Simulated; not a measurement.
# Mg2As2Mn2, PBEsol: a self-consistent calculation at fixed positions

Program: an electronic-structure code (development build), plane waves with its own PAW datasets. The cell is a known structure type with other elements put in, then strained and with its atoms displaced. It was generated, and needn't be a real material.

## Input

Lengths are in Å, energies in eV and positions fractional. Keys for the starting density, mixing and convergence are left out.

```yaml
crystal:
  lattice:
    - [3.958278, 0.030234, -0.044263]
    - [0.030234, 3.851874, -0.055481]
    - [-0.070893, -0.088859, 6.081441]
  atoms:
    - { symbol: Mg, position: [0.022041, 0.968676, 0.002334] }
    - { symbol: Mg, position: [0.526903, 0.519511, 0.013938] }
    - { symbol: As, position: [0.009105, 0.474745, 0.746217] }
    - { symbol: As, position: [0.5115, 0.994787, 0.251176] }
    - { symbol: Mn, position: [0.002891, 0.485376, 0.348641], spin: 4.5, spin_axis: [0.44081, -0.00974, 0.89755] }
    - { symbol: Mn, position: [0.500791, 0.998203, 0.675702], spin: 4.5, spin_axis: [0.45346, 0.01633, -0.89113] }
kpoints:
  mp_grid: { grid: [5, 5, 3], shift: [0.0, 0.0, 0.5] }
magnetization:
  noncollinear: true
  spin_orbit: false
scf:
  occupations: { method: fermi_dirac }
hamiltonian:
  pseudopotentials: { kind: paw }
  xc: pbesol
basis:
  ecutwfc: 420
```

## Result

- Free energy: -21185.9846 eV per cell, -3530.9974 eV per atom (its zero depends on the PAW datasets)
- Energy extrapolated to zero smearing: -21185.9093 eV per cell
- Valence electrons: 80
- k-points at the start of the run: 38
- Spin: spinor wavefunctions
- Total spin moment of the cell: about (0.0, 0.0, 0.0) μB

Electrons near each atom are the smooth valence density's integral over a sphere (radii in Å: Mg 1.40, As 1.40, Mn 1.40). The spheres may overlap, only waves up to 11 Å⁻¹ are summed, and the values aren't ionic charges. The spin moments are the program's own, under a smooth weight round each atom that overlaps its neighbours', so an atom can show some of a neighbour's spin and they needn't add up to the total.

| Atom | Electrons | Spin moment (x, y, z), μB |
|---|---|---|
| Mg 1 | 9.65 | 0.00, 0.00, 0.00 |
| Mg 2 | 9.69 | 0.00, 0.00, 0.00 |
| As 3 | 14.44 | 0.00, 0.00, -0.03 |
| As 4 | 14.43 | 0.00, 0.00, 0.04 |
| Mn 5 | 14.23 | -0.02, -0.05, 3.24 |
| Mn 6 | 14.19 | 0.04, 0.05, -3.28 |

Long-wave Fourier components of the smooth valence density, as its integral over the cell times exp(-iG·r), in electrons:

| h k l | d, Å | Re | Im |
|---|---|---|---|
| 0 0 1 | 6.078 | 3.56 | 0.14 |
| 1 0 0 | 3.957 | 0.05 | 0.26 |
| 0 1 0 | 3.850 | 0.09 | 0.12 |
| 1 0 -1 | 3.351 | -2.86 | -2.91 |
| 0 1 -1 | 3.296 | 0.32 | 4.98 |
| 1 0 1 | 3.283 | -0.28 | 3.50 |
| 0 1 1 | 3.211 | 2.72 | 0.94 |
| 0 0 2 | 3.039 | -15.7 | -0.33 |
| 1 1 0 | 2.780 | -25.5 | -2.99 |
| 1 -1 0 | 2.739 | -25.0 | 1.68 |
| 1 1 -1 | 2.564 | 22.1 | 0.28 |
| 1 -1 1 | 2.502 | 21.9 | -4.41 |
| 1 1 1 | 2.494 | 22.8 | -2.40 |
| 1 -1 -1 | 2.493 | 22.5 | -1.88 |

This state isn't known to be the ground state.
